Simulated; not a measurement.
# I6Cr2Cs2, r2SCAN: a self-consistent calculation at fixed positions

Program: an electronic-structure code (development build), plane waves with its own PAW datasets. The cell is a known structure type with other elements put in, at an estimated volume. It was generated, and needn't be a real material.

## Input

Lengths are in Å, energies in eV and positions fractional. Keys for the starting density, mixing and convergence are left out.

```yaml
crystal:
  lattice:
    - [4.057349, 7.027534, 0.0]
    - [-4.057349, 7.027534, 0.0]
    - [0.0, 0.0, 6.957594]
  atoms:
    - { symbol: I, position: [0.1614, 0.6772, 0.2715] }
    - { symbol: I, position: [0.3228, 0.8386, 0.7715] }
    - { symbol: I, position: [0.1614, 0.1614, 0.2715] }
    - { symbol: I, position: [0.8386, 0.3228, 0.7715] }
    - { symbol: I, position: [0.6772, 0.1614, 0.2715] }
    - { symbol: I, position: [0.8386, 0.8386, 0.7715] }
    - { symbol: Cr, position: [0.0, 0.0, 0.9954] }
    - { symbol: Cr, position: [0.0, 0.0, 0.4954] }
    - { symbol: Cs, position: [0.3333, 0.3334, 0.75] }
    - { symbol: Cs, position: [0.6666, 0.6667, 0.25] }
kpoints:
  mp_grid: { grid: [3, 3, 3], shift: [0.0, 0.0, 0.0] }
magnetization:
  spin_polarized: false
scf:
  occupations: { method: fermi_dirac }
  lower_state_search: "off"
hamiltonian:
  pseudopotentials: { kind: paw }
  xc: r2scan
basis:
  ecutwfc: 500
```

## Result

- Free energy: -63311.0761 eV per cell, -6331.1076 eV per atom (its zero depends on the PAW datasets)
- Energy extrapolated to zero smearing: -63310.8452 eV per cell
- Valence electrons: 148
- k-points at the start of the run: 10
- Spin: not polarised

Electrons near each atom are the smooth valence density's integral over a sphere (radii in Å: I 1.40, Cr 1.40, Cs 1.40). The spheres may overlap, only waves up to 11 Å⁻¹ are summed, and the values aren't ionic charges.

| Atom | Electrons |
|---|---|
| I 1 | 15.12 |
| I 2 | 15.12 |
| I 3 | 15.12 |
| I 4 | 15.12 |
| I 5 | 15.12 |
| I 6 | 15.12 |
| Cr 7 | 12.92 |
| Cr 8 | 12.92 |
| Cs 9 | 6.67 |
| Cs 10 | 6.67 |

Long-wave Fourier components of the smooth valence density, as its integral over the cell times exp(-iG·r), in electrons:

| h k l | d, Å | Re | Im |
|---|---|---|---|
| 0 1 0 | 7.027 | 37.3 | 0.00 |
| 1 0 0 | 7.027 | 37.3 | 0.00 |
| 1 1 0 | 7.027 | 37.3 | 0.00 |
| 0 1 1 | 4.944 | -12.0 | 2.99 |
| 0 1 -1 | 4.944 | 12.0 | 3.00 |
| 1 0 1 | 4.944 | -12.0 | 3.00 |
| 1 0 -1 | 4.944 | 12.0 | 2.99 |
| 1 1 1 | 4.944 | 12.0 | -3.00 |
| 1 1 -1 | 4.944 | -12.0 | -3.00 |
| 1 -1 0 | 4.057 | 6.27 | 0.01 |
| 1 2 0 | 4.057 | 6.27 | 0.00 |
| 2 1 0 | 4.057 | 6.27 | 0.00 |
| 0 2 0 | 3.514 | -17.6 | 0.00 |
| 2 0 0 | 3.514 | -17.6 | 0.00 |

This state isn't known to be the ground state.
